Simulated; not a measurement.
# SrTiO3, LDA with spin-orbit coupling: a self-consistent calculation at fixed positions

Program: an electronic-structure code (development build), plane waves with its own PAW datasets. The cell is a known structure type with other elements put in, at an estimated volume. It was generated, and needn't be a real material.

## Input

Lengths are in Å, energies in eV and positions fractional. Keys for the starting density, mixing and convergence are left out.

```yaml
crystal:
  lattice:
    - [4.068675, 0.0, 0.0]
    - [0.0, 4.068675, 0.0]
    - [0.0, 0.0, 4.068675]
  atoms:
    - { symbol: Sr, position: [0.5, 0.5, 0.5] }
    - { symbol: Ti, position: [0.0, 0.0, 0.0], spin: 1, spin_axis: [0.0, 0.0, 1.0] }
    - { symbol: O, position: [0.5, 0.0, 0.0] }
    - { symbol: O, position: [0.0, 0.5, 0.0] }
    - { symbol: O, position: [0.0, 0.0, 0.5] }
kpoints:
  mp_grid: { grid: [5, 5, 5], shift: [0.5, 0.5, 0.5] }
magnetization:
  noncollinear: true
  spin_orbit: true
scf:
  occupations: { method: gaussian, width: 0.2694 }
hamiltonian:
  pseudopotentials: { kind: paw_fr }
  xc: lda
basis:
  ecutwfc: 420
```

## Result

- Free energy: -7569.2338 eV per cell, -1513.8468 eV per atom (its zero depends on the PAW datasets)
- Energy extrapolated to zero smearing: -7569.2338 eV per cell
- Valence electrons: 40
- k-points at the start of the run: 18
- Spin: spinor wavefunctions, with every site's spin moment under 0.01 μB

Electrons near each atom are the smooth valence density's integral over a sphere (radii in Å: Sr 1.40, Ti 1.40, O 0.95). The spheres may overlap, only waves up to 11 Å⁻¹ are summed, and the values aren't ionic charges.

| Atom | Electrons |
|---|---|
| Sr 1 | 7.97 |
| Ti 2 | 11.45 |
| O 3 | 5.62 |
| O 4 | 5.62 |
| O 5 | 5.62 |

Long-wave Fourier components of the smooth valence density, as its integral over the cell times exp(-iG·r), in electrons:

| h k l | d, Å | Re | Im |
|---|---|---|---|
| 0 0 1 | 4.069 | 7.68 | 0.00 |
| 0 1 0 | 4.069 | 7.68 | 0.00 |
| 1 0 0 | 4.069 | 7.68 | 0.00 |
| 0 1 1 | 2.877 | 6.90 | 0.00 |
| 0 1 -1 | 2.877 | 6.90 | 0.00 |
| 1 0 1 | 2.877 | 6.90 | 0.00 |
| 1 0 -1 | 2.877 | 6.90 | 0.00 |
| 1 1 0 | 2.877 | 6.90 | 0.00 |
| 1 -1 0 | 2.877 | 6.90 | 0.00 |
| 1 1 1 | 2.349 | -8.48 | 0.00 |
| 1 1 -1 | 2.349 | -8.48 | 0.00 |
| 1 -1 1 | 2.349 | -8.48 | 0.00 |
| 1 -1 -1 | 2.349 | -8.48 | 0.00 |
| 0 0 2 | 2.034 | 16.4 | 0.00 |

This state isn't known to be the ground state.
